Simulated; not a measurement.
# AuNd, PBE: a self-consistent calculation at fixed positions

Program: an electronic-structure code (development build), plane waves with its own PAW datasets. The cell is a known structure type with other elements put in, then strained and with its atoms displaced. It was generated, and needn't be a real material.

## Input

Lengths are in Å, energies in eV and positions fractional. Keys for the starting density, mixing and convergence are left out.

```yaml
crystal:
  lattice:
    - [3.686416, 0.00059, -0.000371]
    - [0.00059, 3.687772, 0.000308]
    - [-0.000304, 0.000253, 3.025304]
  atoms:
    - { symbol: Au, position: [0.518147, 0.507439, 0.52757] }
    - { symbol: Nd, position: [0.95901, 0.032678, 0.024083] }
kpoints:
  mp_grid: { grid: [5, 5, 6], shift: [0.5, 0.5, 0.5] }
magnetization:
  spin_polarized: false
scf:
  occupations: { method: fermi_dirac }
  lower_state_search: "off"
hamiltonian:
  pseudopotentials: { kind: paw }
  xc: pbe
basis:
  ecutwfc: 420
```

## Result

- Free energy: -20479.6876 eV per cell, -10239.8438 eV per atom (its zero depends on the PAW datasets)
- Energy extrapolated to zero smearing: -20479.4369 eV per cell
- Valence electrons: 33
- k-points at the start of the run: 75
- Spin: not polarised

Electrons near each atom are the smooth valence density's integral over a sphere (radii in Å: Au 1.40, Nd 1.40). The spheres may overlap, only waves up to 11 Å⁻¹ are summed, and the values aren't ionic charges.

| Atom | Electrons |
|---|---|
| Au 1 | 18.07 |
| Nd 2 | 11.81 |

Long-wave Fourier components of the smooth valence density, as its integral over the cell times exp(-iG·r), in electrons:

| h k l | d, Å | Re | Im |
|---|---|---|---|
| 0 1 0 | 3.688 | -5.58 | -1.06 |
| 1 0 0 | 3.686 | -5.60 | 3.68 |
| 0 0 1 | 3.025 | -5.15 | 1.05 |
| 1 1 0 | 2.608 | 15.4 | -1.35 |
| 1 -1 0 | 2.607 | 14.9 | 1.70 |
| 0 1 1 | 2.339 | 12.8 | -3.48 |
| 1 0 -1 | 2.339 | 12.9 | 2.27 |
| 0 1 -1 | 2.339 | 13.2 | 0.88 |
| 1 0 1 | 2.338 | 12.9 | -2.05 |
| 1 1 -1 | 1.975 | -3.80 | 0.54 |
| 1 1 1 | 1.975 | -3.38 | 1.93 |
| 1 -1 -1 | 1.975 | -4.27 | 1.06 |
| 1 -1 1 | 1.974 | -3.69 | 2.58 |
| 0 2 0 | 1.844 | 8.26 | -1.53 |

This state isn't known to be the ground state.
